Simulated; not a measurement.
# SnLuPd, PBE: a self-consistent calculation at fixed positions

Program: an electronic-structure code (development build), plane waves with its own PAW datasets. The cell is a known structure type with other elements put in, then strained and with its atoms displaced. It was generated, and needn't be a real material.

## Input

Lengths are in Å, energies in eV and positions fractional. Keys for the starting density, mixing and convergence are left out.

```yaml
crystal:
  lattice:
    - [-0.079686, 3.273484, 3.255558]
    - [3.187177, 0.004041, 3.171831]
    - [3.204092, 3.206672, -0.012875]
  atoms:
    - { symbol: Sn, position: [0.99875, 0.006147, 0.005209] }
    - { symbol: Lu, position: [0.505144, 0.525178, 0.458044] }
    - { symbol: Pd, position: [0.242668, 0.288086, 0.167188] }
kpoints:
  mp_grid: { grid: [5, 5, 5], shift: [0.0, 0.0, 0.0] }
magnetization:
  spin_polarized: false
scf:
  occupations: { method: fermi_dirac }
  lower_state_search: "off"
hamiltonian:
  pseudopotentials: { kind: paw }
  xc: pbe
basis:
  ecutwfc: 420
```

## Result

- Free energy: -27731.6397 eV per cell, -9243.8799 eV per atom (its zero depends on the PAW datasets)
- Energy extrapolated to zero smearing: -27731.6063 eV per cell
- Valence electrons: 57
- k-points at the start of the run: 63
- Spin: not polarised

Electrons near each atom are the smooth valence density's integral over a sphere (radii in Å: Sn 1.40, Lu 1.40, Pd 1.40). The spheres may overlap, only waves up to 11 Å⁻¹ are summed, and the values aren't ionic charges.

| Atom | Electrons |
|---|---|
| Sn 1 | 12.43 |
| Lu 2 | 22.93 |
| Pd 3 | 17.57 |

Long-wave Fourier components of the smooth valence density, as its integral over the cell times exp(-iG·r), in electrons:

| h k l | d, Å | Re | Im |
|---|---|---|---|
| 1 0 0 | 3.820 | -8.93 | -13.0 |
| 0 0 1 | 3.716 | -2.13 | -17.0 |
| 1 1 1 | 3.696 | -13.8 | 10.7 |
| 0 1 0 | 3.690 | -12.5 | -10.4 |
| 1 0 1 | 3.237 | 15.7 | -2.73 |
| 0 1 1 | 3.234 | 14.6 | -2.17 |
| 1 1 0 | 3.219 | 14.1 | -1.28 |
| 1 0 -1 | 2.316 | 27.9 | -8.02 |
| 1 -1 0 | 2.310 | 29.0 | 4.60 |
| 2 1 1 | 2.307 | 28.8 | 3.49 |
| 1 1 2 | 2.267 | 25.1 | 10.6 |
| 0 1 -1 | 2.258 | 25.2 | -11.8 |
| 1 2 1 | 2.248 | 28.6 | -1.04 |
| 1 -1 -1 | 1.980 | -5.52 | 9.07 |

This state isn't known to be the ground state.
